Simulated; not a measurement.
# NiTaF3, PBE +U with spin-orbit coupling: a self-consistent calculation at fixed positions

Program: an electronic-structure code (development build), plane waves with its own PAW datasets. The cell is a known structure type with other elements put in, at an estimated volume. It was generated, and needn't be a real material.

## Input

Lengths are in Å, energies in eV and positions fractional. Keys for the starting density, mixing and convergence are left out.

```yaml
crystal:
  lattice:
    - [3.786095, 0.0, 0.0]
    - [0.0, 3.786095, 0.0]
    - [0.0, 0.0, 3.786095]
  atoms:
    - { symbol: Ni, position: [0.0, 0.0, 0.0], spin: 2, spin_axis: [0.0, 0.0, 1.0] }
    - { symbol: Ta, position: [0.5, 0.5, 0.5] }
    - { symbol: F, position: [0.0, 0.5, 0.5] }
    - { symbol: F, position: [0.5, 0.0, 0.5] }
    - { symbol: F, position: [0.5, 0.5, 0.0] }
kpoints:
  mp_grid: { grid: [5, 5, 5], shift: [0.0, 0.0, 0.0] }
magnetization:
  noncollinear: true
  spin_orbit: true
scf:
  occupations: { method: fermi_dirac, width: 0.0606 }
hamiltonian:
  pseudopotentials: { kind: paw_fr }
  xc: pbe
  hubbard:
    projectors: all-electron-ortho-atomic
    sites: [{ species: Ni, l: d, u_eff: 3.78 }]
basis:
  ecutwfc: 420
```

## Result

- Free energy: -18213.5042 eV per cell, -3642.7008 eV per atom (its zero depends on the PAW datasets)
- Energy extrapolated to zero smearing: -18213.4835 eV per cell
- Valence electrons: 52
- k-points at the start of the run: 125 (the crystal's symmetry wasn't imposed)
- Spin: spinor wavefunctions
- Total spin moment of the cell: about (0.0, 0.0, -0.1) μB

Electrons near each atom are the smooth valence density's integral over a sphere (radii in Å: Ni 1.38, Ta 1.40, F 0.96). The spheres may overlap, only waves up to 11 Å⁻¹ are summed, and the values aren't ionic charges. The spin moments are the program's own, under a smooth weight round each atom that overlaps its neighbours', so an atom can show some of a neighbour's spin and they needn't add up to the total.

| Atom | Electrons | Spin moment (x, y, z), μB |
|---|---|---|
| Ni 1 | 17.23 | 0.00, 0.00, 0.04 |
| Ta 2 | 12.71 | 0.00, 0.00, -0.08 |
| F 3 | 6.91 | 0.00, 0.00, -0.01 |
| F 4 | 6.91 | 0.00, 0.00, -0.01 |
| F 5 | 6.91 | 0.00, 0.00, -0.04 |

Eigenvalues of the Hubbard occupation matrices (spin and orbital together):

- Ni 1 3d: 0.04 0.98 0.98 0.98 0.98 0.99 0.99 0.99 0.99 0.99

Long-wave Fourier components of the smooth valence density, as its integral over the cell times exp(-iG·r), in electrons:

| h k l | d, Å | Re | Im |
|---|---|---|---|
| 0 0 1 | 3.786 | 0.93 | 0.00 |
| 0 1 0 | 3.786 | 0.95 | 0.00 |
| 1 0 0 | 3.786 | 0.95 | 0.00 |
| 0 1 1 | 2.677 | 13.6 | 0.00 |
| 0 1 -1 | 2.677 | 13.6 | 0.00 |
| 1 0 1 | 2.677 | 13.6 | 0.00 |
| 1 0 -1 | 2.677 | 13.6 | 0.00 |
| 1 1 0 | 2.677 | 13.6 | 0.00 |
| 1 -1 0 | 2.677 | 13.6 | 0.00 |
| 1 1 1 | 2.186 | 20.1 | 0.00 |
| 1 1 -1 | 2.186 | 20.1 | 0.00 |
| 1 -1 1 | 2.186 | 20.1 | 0.00 |
| 1 -1 -1 | 2.186 | 20.1 | 0.00 |
| 0 0 2 | 1.893 | 24.6 | 0.00 |

This state isn't known to be the ground state.
